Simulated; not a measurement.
# H6Ba3Ga6, a composed functional: a self-consistent calculation at fixed positions

Program: an electronic-structure code (development build), plane waves with its own PAW datasets. The cell is a slab in vacuum. It was generated, and needn't be a real material.

## Input

Lengths are in Å, energies in eV and positions fractional. Keys for the starting density, mixing and convergence are left out.

```yaml
crystal:
  lattice:
    - [4.505757, 0.0, 0.0]
    - [2.269299, 3.9302, 0.0]
    - [0.0, 0.0, 29.85778098]
  atoms:
    - { symbol: H, position: [0.283645, 0.34592, 0.39109906] }
    - { symbol: H, position: [0.327033, 0.353088, 0.55868849] }
    - { symbol: H, position: [0.317428, 0.345764, 0.71531709] }
    - { symbol: H, position: [0.67938, 0.654988, 0.35039311] }
    - { symbol: H, position: [0.695989, 0.669161, 0.50709235] }
    - { symbol: H, position: [0.64659, 0.679552, 0.6788699] }
    - { symbol: Ba, position: [0.988167, 0.034314, 0.37451433] }
    - { symbol: Ba, position: [0.985028, 0.03003, 0.53384054] }
    - { symbol: Ba, position: [0.999645, 0.996137, 0.69869881] }
    - { symbol: Ga, position: [0.315103, 0.348484, 0.28468291] }
    - { symbol: Ga, position: [0.327196, 0.35127, 0.44896458] }
    - { symbol: Ga, position: [0.29561, 0.351297, 0.60891684] }
    - { symbol: Ga, position: [0.674296, 0.643766, 0.29241633] }
    - { symbol: Ga, position: [0.630686, 0.672453, 0.45991745] }
    - { symbol: Ga, position: [0.627943, 0.692602, 0.62045868] }
kpoints:
  mp_grid: { grid: [5, 5, 1], shift: [0.5, 0.5, 0.0] }
magnetization:
  spin_polarized: false
scf:
  occupations: { method: gaussian, width: 0.0166 }
  lower_state_search: "off"
hamiltonian:
  pseudopotentials: { kind: paw }
  xc: { exchange: r2scan, correlation: pbesol }
efield:
  axis: 3
  dipole_correction: true
basis:
  ecutwfc: 500
```

## Result

- Free energy: -40799.1695 eV per cell, -2719.9446 eV per atom (its zero depends on the PAW datasets)
- Energy extrapolated to zero smearing: -40799.1689 eV per cell
- Valence electrons: 114
- k-points at the start of the run: 13
- Spin: not polarised

Electrons near each atom are the smooth valence density's integral over a sphere (radii in Å: H 0.66, Ba 1.40, Ga 1.40). The spheres may overlap, only waves up to 11 Å⁻¹ are summed, and the values aren't ionic charges.

| Atom | Electrons |
|---|---|
| H 1 | 0.69 |
| H 2 | 0.75 |
| H 3 | 0.64 |
| H 4 | 0.68 |
| H 5 | 0.78 |
| H 6 | 0.69 |
| Ba 7 | 7.37 |
| Ba 8 | 7.37 |
| Ba 9 | 7.35 |
| Ga 10 | 11.85 |
| Ga 11 | 12.15 |
| Ga 12 | 12.31 |
| Ga 13 | 12.09 |
| Ga 14 | 12.40 |
| Ga 15 | 12.12 |

Long-wave Fourier components of the smooth valence density, as its integral over the cell times exp(-iG·r), in electrons:

| h k l | d, Å | Re | Im |
|---|---|---|---|
| 0 0 1 | 29.858 | -74.1 | -10.1 |
| 0 0 2 | 14.929 | 3.21 | 0.18 |
| 0 0 3 | 9.953 | 22.3 | 13.3 |
| 0 0 4 | 7.464 | -0.37 | -2.04 |
| 0 0 5 | 5.972 | -11.5 | -28.0 |
| 0 0 6 | 4.976 | -8.78 | 42.0 |
| 0 0 7 | 4.265 | 22.9 | -26.0 |
| 0 1 0 | 3.930 | -21.0 | 0.05 |
| 1 1 0 | 3.916 | -16.0 | -3.16 |
| 1 0 0 | 3.902 | -17.9 | -3.64 |
| 0 1 1 | 3.897 | 10.7 | 10.1 |
| 0 1 -1 | 3.897 | 15.0 | -10.9 |
| 1 1 1 | 3.883 | 9.75 | 8.99 |
| 1 1 -1 | 3.883 | 9.85 | -3.88 |

This state isn't known to be the ground state.
